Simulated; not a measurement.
# Nd2Ti2S2O5, PBE: a self-consistent calculation at fixed positions

Program: an electronic-structure code (development build), plane waves with its own PAW datasets. The cell matches entry 7110441 of the Crystallography Open Database, at 0.993 times its volume per atom.

## Input

Lengths are in Å, energies in eV and positions fractional. Keys for the starting density, mixing and convergence are left out.

```yaml
crystal:
  lattice:
    - [0.0, 3.840249, 0.0]
    - [3.840249, 0.0, 0.0]
    - [1.920124, 1.920124, -11.50578]
  atoms:
    - { symbol: Nd, position: [0.33419, 0.33419, 0.33162] }
    - { symbol: Nd, position: [0.66581, 0.66581, 0.66838] }
    - { symbol: Ti, position: [0.07759, 0.07759, 0.84482] }
    - { symbol: Ti, position: [0.92241, 0.92241, 0.15518] }
    - { symbol: S, position: [0.20314, 0.20314, 0.59372] }
    - { symbol: S, position: [0.79686, 0.79686, 0.40628] }
    - { symbol: O, position: [0.5969, 0.0969, 0.8062] }
    - { symbol: O, position: [0.0969, 0.5969, 0.8062] }
    - { symbol: O, position: [0.4031, 0.9031, 0.1938] }
    - { symbol: O, position: [0.9031, 0.4031, 0.1938] }
    - { symbol: O, position: [0.0, 0.0, 0.0] }
kpoints:
  mp_grid: { grid: [5, 5, 2], shift: [0.0, 0.0, 0.0] }
magnetization:
  spin_polarized: false
scf:
  occupations: { method: fermi_dirac }
  lower_state_search: "off"
hamiltonian:
  pseudopotentials: { kind: paw }
  xc: pbe
basis:
  ecutwfc: 420
```

## Result

- Free energy: -24318.5588 eV per cell, -2210.7781 eV per atom (its zero depends on the PAW datasets)
- Energy extrapolated to zero smearing: -24317.9541 eV per cell
- Valence electrons: 94
- k-points at the start of the run: 18
- Spin: not polarised

Electrons near each atom are the smooth valence density's integral over a sphere (radii in Å: Nd 1.40, Ti 1.40, S 1.32, O 0.95). The spheres may overlap, only waves up to 11 Å⁻¹ are summed, and the values aren't ionic charges.

| Atom | Electrons |
|---|---|
| Nd 1 | 11.54 |
| Nd 2 | 11.54 |
| Ti 3 | 11.95 |
| Ti 4 | 11.95 |
| S 5 | 5.43 |
| S 6 | 5.43 |
| O 7 | 5.72 |
| O 8 | 5.72 |
| O 9 | 5.72 |
| O 10 | 5.72 |
| O 11 | 5.77 |

Long-wave Fourier components of the smooth valence density, as its integral over the cell times exp(-iG·r), in electrons:

| h k l | d, Å | Re | Im |
|---|---|---|---|
| 0 0 1 | 11.506 | 4.55 | 0.00 |
| 0 0 2 | 5.753 | -26.5 | 0.00 |
| 0 0 3 | 3.835 | -10.6 | 0.00 |
| 0 1 0 | 3.788 | 13.5 | 0.00 |
| 0 1 1 | 3.788 | 13.5 | 0.00 |
| 1 0 0 | 3.788 | 13.5 | 0.00 |
| 1 0 1 | 3.788 | 13.5 | 0.00 |
| 0 1 2 | 3.434 | 16.7 | 0.00 |
| 0 1 -1 | 3.434 | 16.7 | 0.00 |
| 1 0 2 | 3.434 | 16.7 | 0.00 |
| 1 0 -1 | 3.434 | 16.7 | 0.00 |
| 0 1 3 | 2.949 | -7.24 | 0.00 |
| 0 1 -2 | 2.949 | -7.24 | 0.00 |
| 1 0 3 | 2.949 | -7.24 | 0.00 |

This state isn't known to be the ground state.
